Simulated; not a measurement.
# CsNb3Ru10Ca2, r2SCAN: a self-consistent calculation at fixed positions

Program: an electronic-structure code (development build), plane waves with its own PAW datasets. The cell is disordered. It was generated, and needn't be a real material.

## Input

Lengths are in Å, energies in eV and positions fractional. Keys for the starting density, mixing and convergence are left out.

```yaml
crystal:
  lattice:
    - [5.777429, 0.345999, 1.057275]
    - [0.836655, 6.664297, 0.26455]
    - [0.086323, 0.060313, 7.784594]
  atoms:
    - { symbol: Cs, position: [0.030646, 0.590263, 0.703984] }
    - { symbol: Nb, position: [0.271415, 0.761979, 0.016377] }
    - { symbol: Nb, position: [0.40699, 0.106949, 0.079129] }
    - { symbol: Nb, position: [0.217025, 0.032735, 0.757508] }
    - { symbol: Ru, position: [0.608283, 0.326235, 0.247129] }
    - { symbol: Ru, position: [0.403346, 0.084429, 0.433749] }
    - { symbol: Ru, position: [0.255098, 0.584934, 0.320726] }
    - { symbol: Ru, position: [0.825558, 0.192702, 0.957992] }
    - { symbol: Ru, position: [0.49612, 0.430554, 0.852674] }
    - { symbol: Ru, position: [0.106755, 0.945467, 0.312917] }
    - { symbol: Ru, position: [0.780835, 0.904033, 0.171585] }
    - { symbol: Ru, position: [0.827038, 0.055727, 0.639364] }
    - { symbol: Ca, position: [0.564723, 0.601104, 0.529596] }
    - { symbol: Ca, position: [0.972231, 0.321695, 0.396703] }
    - { symbol: Ru, position: [0.103506, 0.432551, 0.06548] }
    - { symbol: Ru, position: [0.695448, 0.603729, 0.044278] }
kpoints:
  mp_grid: { grid: [3, 3, 3], shift: [0.0, 0.5, 0.5] }
magnetization:
  spin_polarized: false
scf:
  occupations: { method: methfessel_paxton, width: 0.0459 }
  lower_state_search: "off"
hamiltonian:
  pseudopotentials: { kind: paw }
  xc: r2scan
basis:
  ecutwfc: 500
```

## Result

- Free energy: -81911.8540 eV per cell, -5119.4909 eV per atom (its zero depends on the PAW datasets)
- Energy extrapolated to zero smearing: -81911.8534 eV per cell
- Valence electrons: 228
- k-points at the start of the run: 14
- Spin: not polarised

Electrons near each atom are the smooth valence density's integral over a sphere (radii in Å: Cs 1.40, Nb 1.40, Ru 1.40, Ca 1.40). The spheres may overlap, only waves up to 11 Å⁻¹ are summed, and the values aren't ionic charges.

| Atom | Electrons |
|---|---|
| Cs 1 | 6.84 |
| Nb 2 | 11.72 |
| Nb 3 | 11.64 |
| Nb 4 | 11.39 |
| Ru 5 | 15.59 |
| Ru 6 | 15.27 |
| Ru 7 | 15.45 |
| Ru 8 | 15.42 |
| Ru 9 | 15.35 |
| Ru 10 | 15.50 |
| Ru 11 | 15.31 |
| Ru 12 | 14.98 |
| Ca 13 | 8.67 |
| Ca 14 | 9.08 |
| Ru 15 | 15.43 |
| Ru 16 | 15.44 |

Long-wave Fourier components of the smooth valence density, as its integral over the cell times exp(-iG·r), in electrons:

| h k l | d, Å | Re | Im |
|---|---|---|---|
| 0 0 1 | 7.641 | 27.3 | -35.3 |
| 0 1 0 | 6.602 | 3.84 | -18.4 |
| 1 0 0 | 5.679 | -5.01 | -2.69 |
| 0 1 1 | 5.028 | -13.2 | 1.69 |
| 1 0 1 | 5.026 | -9.97 | 13.0 |
| 0 1 -1 | 4.964 | -24.2 | -1.95 |
| 1 1 0 | 4.754 | 28.2 | 5.35 |
| 1 1 1 | 4.372 | 10.5 | 8.34 |
| 1 0 -1 | 4.200 | 4.35 | 9.68 |
| 1 -1 0 | 3.963 | 0.97 | -4.08 |
| 0 0 2 | 3.821 | 5.63 | 0.43 |
| 1 1 -1 | 3.768 | -10.4 | -7.46 |
| 1 -1 1 | 3.708 | -6.89 | 10.5 |
| 1 0 2 | 3.483 | 19.0 | -1.44 |

This state isn't known to be the ground state.
